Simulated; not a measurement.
# Ti2As4, HSE06: a self-consistent calculation at fixed positions

Program: an electronic-structure code (development build), plane waves with its own PAW datasets. The cell is a known structure type with other elements put in, at an estimated volume. It was generated, and needn't be a real material.

## Input

Lengths are in Å, energies in eV and positions fractional. Keys for the starting density, mixing and convergence are left out.

```yaml
crystal:
  lattice:
    - [5.513258, 0.0, 0.0]
    - [0.0, 6.280639, 0.0]
    - [0.0, 0.0, 3.015182]
  atoms:
    - { symbol: Ti, position: [0.0, 0.0, 0.0], spin: 1.0 }
    - { symbol: Ti, position: [0.5, 0.5, 0.5], spin: 1.0 }
    - { symbol: As, position: [0.17, 0.3666, 0.0] }
    - { symbol: As, position: [0.83, 0.6334, 0.0] }
    - { symbol: As, position: [0.67, 0.1334, 0.5] }
    - { symbol: As, position: [0.33, 0.8666, 0.5] }
kpoints:
  mp_grid: { grid: [3, 3, 6], shift: [0, 0, 0] }
magnetization:
  spin_polarized: true
scf:
  occupations: { method: fermi_dirac }
hamiltonian:
  pseudopotentials: { kind: paw }
  xc: hse06
basis:
  ecutwfc: 420
```

## Result

- Free energy: -24428.7381 eV per cell, -4071.4563 eV per atom (its zero depends on the PAW datasets)
- Energy extrapolated to zero smearing: -24428.6917 eV per cell
- Valence electrons: 84
- k-points at the start of the run: 16
- Spin: collinear
- Total spin moment of the cell: about 0.7 μB

Electrons near each atom are the smooth valence density's integral over a sphere (radii in Å: Ti 1.40, As 1.40). The spheres may overlap, only waves up to 11 Å⁻¹ are summed, and the values aren't ionic charges. The spin moments are the program's own, from other spheres that don't overlap.

| Atom | Electrons | Spin moment, μB |
|---|---|---|
| Ti 1 | 11.23 | 0.22 |
| Ti 2 | 11.23 | 0.22 |
| As 3 | 14.28 | 0.01 |
| As 4 | 14.28 | 0.01 |
| As 5 | 14.28 | 0.01 |
| As 6 | 14.28 | 0.01 |

Long-wave Fourier components of the smooth valence density, as its integral over the cell times exp(-iG·r), in electrons:

| h k l | d, Å | Re | Im |
|---|---|---|---|
| 1 1 0 | 4.143 | 2.62 | 0.00 |
| 1 -1 0 | 4.143 | 2.62 | 0.00 |
| 0 2 0 | 3.140 | 10.8 | 0.00 |
| 2 0 0 | 2.757 | -6.97 | 0.00 |
| 1 2 0 | 2.729 | 33.0 | 0.00 |
| 1 -2 0 | 2.729 | -33.0 | 0.00 |
| 0 1 1 | 2.718 | -11.8 | 0.00 |
| 0 1 -1 | 2.718 | -11.8 | 0.00 |
| 1 0 1 | 2.645 | 30.6 | 0.00 |
| 1 0 -1 | 2.645 | 30.6 | 0.00 |
| 2 1 0 | 2.524 | -22.3 | 0.00 |
| 2 -1 0 | 2.524 | 22.3 | 0.00 |
| 1 1 1 | 2.438 | -22.4 | 0.00 |
| 1 1 -1 | 2.438 | -22.4 | 0.00 |

This state isn't known to be the ground state.
